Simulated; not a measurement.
# Co2MnGa, a composed functional: a self-consistent calculation at fixed positions

Program: an electronic-structure code (development build), plane waves with its own PAW datasets. The cell is a known structure type with other elements put in, at an estimated volume. It was generated, and needn't be a real material.

## Input

Lengths are in Å, energies in eV and positions fractional. Keys for the starting density, mixing and convergence are left out.

```yaml
crystal:
  lattice:
    - [0.0, 2.89107469, 2.89107469]
    - [2.89107469, 0.0, 2.89107469]
    - [2.89107469, 2.89107469, 0.0]
  atoms:
    - { symbol: Co, position: [0.25, 0.25, 0.25], spin: 3.0 }
    - { symbol: Co, position: [0.75, 0.75, 0.75], spin: -3.0 }
    - { symbol: Mn, position: [0.5, 0.5, 0.5], spin: 4.5 }
    - { symbol: Ga, position: [0.0, 0.0, 0.0] }
kpoints:
  mp_grid: { grid: [5, 5, 5], shift: [0, 0, 0] }
magnetization:
  spin_polarized: true
scf:
  occupations: { method: gaussian, width: 0.0336 }
hamiltonian:
  pseudopotentials: { kind: paw }
  xc:
    exchange: pbe
    correlation: pbe
    exx: { coeff: 0.322, omega: 0.337 }
basis:
  ecutwfc: 420
```

## Result

- Free energy: -17930.0493 eV per cell, -4482.5123 eV per atom (its zero depends on the PAW datasets)
- Energy extrapolated to zero smearing: -17930.0487 eV per cell
- Valence electrons: 62
- k-points at the start of the run: 10
- Spin: collinear
- Total spin moment of the cell: about 4.0 μB

Electrons near each atom are the smooth valence density's integral over a sphere (radii in Å: Co 1.39, Mn 1.40, Ga 1.40). The spheres may overlap, only waves up to 11 Å⁻¹ are summed, and the values aren't ionic charges. The spin moments are the program's own, from other spheres that don't overlap.

| Atom | Electrons | Spin moment, μB |
|---|---|---|
| Co 1 | 16.79 | 1.80 |
| Co 2 | 16.78 | -1.76 |
| Mn 3 | 14.51 | 3.94 |
| Ga 4 | 12.46 | -0.05 |

Long-wave Fourier components of the smooth valence density, as its integral over the cell times exp(-iG·r), in electrons:

| h k l | d, Å | Re | Im |
|---|---|---|---|
| 0 0 1 | 3.338 | -1.39 | -0.02 |
| 0 1 0 | 3.338 | -1.39 | -0.02 |
| 1 0 0 | 3.338 | -1.39 | -0.02 |
| 1 1 1 | 3.338 | -1.39 | 0.02 |
| 0 1 1 | 2.891 | -5.67 | 0.00 |
| 1 0 1 | 2.891 | -5.67 | 0.00 |
| 1 1 0 | 2.891 | -5.67 | 0.00 |
| 0 1 -1 | 2.044 | 34.2 | 0.00 |
| 1 0 -1 | 2.044 | 34.2 | 0.00 |
| 1 1 2 | 2.044 | 34.2 | 0.00 |
| 1 2 1 | 2.044 | 34.2 | 0.00 |
| 1 -1 0 | 2.044 | 34.2 | 0.00 |
| 2 1 1 | 2.044 | 34.2 | 0.00 |
| 0 1 2 | 1.743 | -0.26 | 0.03 |

This state isn't known to be the ground state.
